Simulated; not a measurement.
# K4Cr2Sn4, PBEsol: a self-consistent calculation at fixed positions

Program: an electronic-structure code (development build), plane waves with its own PAW datasets. The cell is a known structure type with other elements put in, at an estimated volume. It was generated, and needn't be a real material.

## Input

Lengths are in Å, energies in eV and positions fractional. Keys for the starting density, mixing and convergence are left out.

```yaml
crystal:
  lattice:
    - [6.8211619, 0.0, 0.0]
    - [3.41058095, -7.23913009, 0.0]
    - [0.0, 0.0, -5.98734664]
  atoms:
    - { symbol: K, position: [0.78674, 0.42652, 0.75] }
    - { symbol: K, position: [0.21326, 0.57348, 0.25] }
    - { symbol: K, position: [0.41364, 0.17272, 0.75] }
    - { symbol: K, position: [0.58636, 0.82728, 0.25] }
    - { symbol: Cr, position: [0.0, 0.0, 0.0] }
    - { symbol: Cr, position: [0.0, 0.0, 0.5] }
    - { symbol: Sn, position: [0.27219, 0.79576, 0.75] }
    - { symbol: Sn, position: [0.72781, 0.20424, 0.25] }
    - { symbol: Sn, position: [0.06795, 0.20424, 0.25] }
    - { symbol: Sn, position: [0.93205, 0.79576, 0.75] }
kpoints:
  mp_grid: { grid: [3, 3, 3], shift: [0.0, 0.0, 0.0] }
magnetization:
  spin_polarized: false
scf:
  occupations: { method: fermi_dirac }
  lower_state_search: "off"
hamiltonian:
  pseudopotentials: { kind: paw }
  xc: pbesol
basis:
  ecutwfc: 420
```

## Result

- Free energy: -36553.7976 eV per cell, -3655.3798 eV per atom (its zero depends on the PAW datasets)
- Energy extrapolated to zero smearing: -36553.6360 eV per cell
- Valence electrons: 120
- k-points at the start of the run: 8
- Spin: not polarised

Electrons near each atom are the smooth valence density's integral over a sphere (radii in Å: K 1.40, Cr 1.40, Sn 1.40). The spheres may overlap, only waves up to 11 Å⁻¹ are summed, and the values aren't ionic charges.

| Atom | Electrons |
|---|---|
| K 1 | 7.87 |
| K 2 | 7.87 |
| K 3 | 7.84 |
| K 4 | 7.84 |
| Cr 5 | 13.76 |
| Cr 6 | 13.76 |
| Sn 7 | 12.79 |
| Sn 8 | 12.79 |
| Sn 9 | 12.79 |
| Sn 10 | 12.79 |

Long-wave Fourier components of the smooth valence density, as its integral over the cell times exp(-iG·r), in electrons:

| h k l | d, Å | Re | Im |
|---|---|---|---|
| 0 1 0 | 7.239 | 33.6 | 0.00 |
| 1 0 0 | 6.171 | 34.5 | 0.00 |
| 1 1 0 | 6.171 | 34.5 | 0.00 |
| 0 1 1 | 4.614 | -23.9 | 0.00 |
| 0 1 -1 | 4.614 | 23.9 | 0.00 |
| 1 0 1 | 4.297 | 6.00 | 0.00 |
| 1 0 -1 | 4.297 | -6.00 | 0.00 |
| 1 1 1 | 4.297 | -6.00 | 0.00 |
| 1 1 -1 | 4.297 | 6.00 | 0.00 |
| 1 2 0 | 3.940 | 8.03 | 0.00 |
| 1 -1 0 | 3.940 | 8.03 | 0.00 |
| 0 2 0 | 3.620 | -10.5 | 0.00 |
| 2 1 0 | 3.411 | 22.9 | 0.00 |
| 1 2 1 | 3.291 | -35.2 | 0.00 |

This state isn't known to be the ground state.
